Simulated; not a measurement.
# Rb2O6C6, r2SCAN: a self-consistent calculation at fixed positions

Program: an electronic-structure code (development build), plane waves with its own PAW datasets. The cell is strained, with displaced atoms. It was generated, and needn't be a real material.

## Input

Lengths are in Å, energies in eV and positions fractional. Keys for the starting density, mixing and convergence are left out.

```yaml
crystal:
  lattice:
    - [6.405507, 4.284805, -0.003718]
    - [6.391644, -4.264025, -0.000967]
    - [0.465158, 0.001982, -3.817405]
  atoms:
    - { symbol: Rb, position: [0.661657, 0.655281, 0.921102] }
    - { symbol: Rb, position: [0.335509, 0.340869, 0.09774] }
    - { symbol: O, position: [0.328021, 0.671418, 0.496674] }
    - { symbol: O, position: [0.671437, 0.329102, 0.503529] }
    - { symbol: O, position: [0.325131, 0.003852, 0.744786] }
    - { symbol: O, position: [0.002, 0.672981, 0.241579] }
    - { symbol: O, position: [0.678172, 0.993098, 0.269968] }
    - { symbol: O, position: [0.004797, 0.328219, 0.740444] }
    - { symbol: C, position: [0.172572, 0.823116, 0.501505] }
    - { symbol: C, position: [0.822979, 0.177272, 0.514362] }
    - { symbol: C, position: [0.173109, 0.996356, 0.614672] }
    - { symbol: C, position: [0.999131, 0.818824, 0.373835] }
    - { symbol: C, position: [0.821445, 6.1e-05, 0.368638] }
    - { symbol: C, position: [0.998008, 0.174811, 0.63357] }
kpoints:
  mp_grid: { grid: [3, 3, 5], shift: [0.5, 0.5, 0.5] }
magnetization:
  spin_polarized: false
scf:
  occupations: { method: gaussian, width: 0.1276 }
  lower_state_search: "off"
hamiltonian:
  pseudopotentials: { kind: paw }
  xc: r2scan
basis:
  ecutwfc: 500
```

## Result

- Free energy: -11475.1648 eV per cell, -819.6546 eV per atom (its zero depends on the PAW datasets)
- Energy extrapolated to zero smearing: -11475.1648 eV per cell
- Valence electrons: 78
- k-points at the start of the run: 23
- Spin: not polarised

Electrons near each atom are the smooth valence density's integral over a sphere (radii in Å: Rb 1.40, O 0.95, C 1.06). The spheres may overlap, only waves up to 11 Å⁻¹ are summed, and the values aren't ionic charges.

| Atom | Electrons |
|---|---|
| Rb 1 | 7.45 |
| Rb 2 | 7.45 |
| O 3 | 5.83 |
| O 4 | 5.85 |
| O 5 | 5.78 |
| O 6 | 5.89 |
| O 7 | 5.96 |
| O 8 | 5.83 |
| C 9 | 4.92 |
| C 10 | 4.89 |
| C 11 | 4.78 |
| C 12 | 4.97 |
| C 13 | 5.09 |
| C 14 | 4.87 |

Long-wave Fourier components of the smooth valence density, as its integral over the cell times exp(-iG·r), in electrons:

| h k l | d, Å | Re | Im |
|---|---|---|---|
| 1 0 0 | 7.103 | 6.47 | -0.18 |
| 0 1 0 | 7.082 | 5.53 | 0.16 |
| 1 1 0 | 6.351 | 7.28 | 0.21 |
| 1 -1 0 | 4.274 | -1.56 | 0.04 |
| 0 0 1 | 3.817 | -14.8 | -0.32 |
| 2 1 0 | 3.799 | -2.84 | 0.61 |
| 1 2 0 | 3.790 | -3.20 | 0.44 |
| 2 0 0 | 3.551 | -6.89 | -0.46 |
| 0 2 0 | 3.541 | -5.98 | 0.16 |
| 1 0 1 | 3.463 | 0.18 | 0.19 |
| 1 1 1 | 3.462 | 6.90 | 0.11 |
| 0 1 1 | 3.458 | 0.03 | 0.76 |
| 1 0 -1 | 3.270 | -13.3 | -0.35 |
| 0 1 -1 | 3.270 | -15.6 | 0.25 |

This state isn't known to be the ground state.
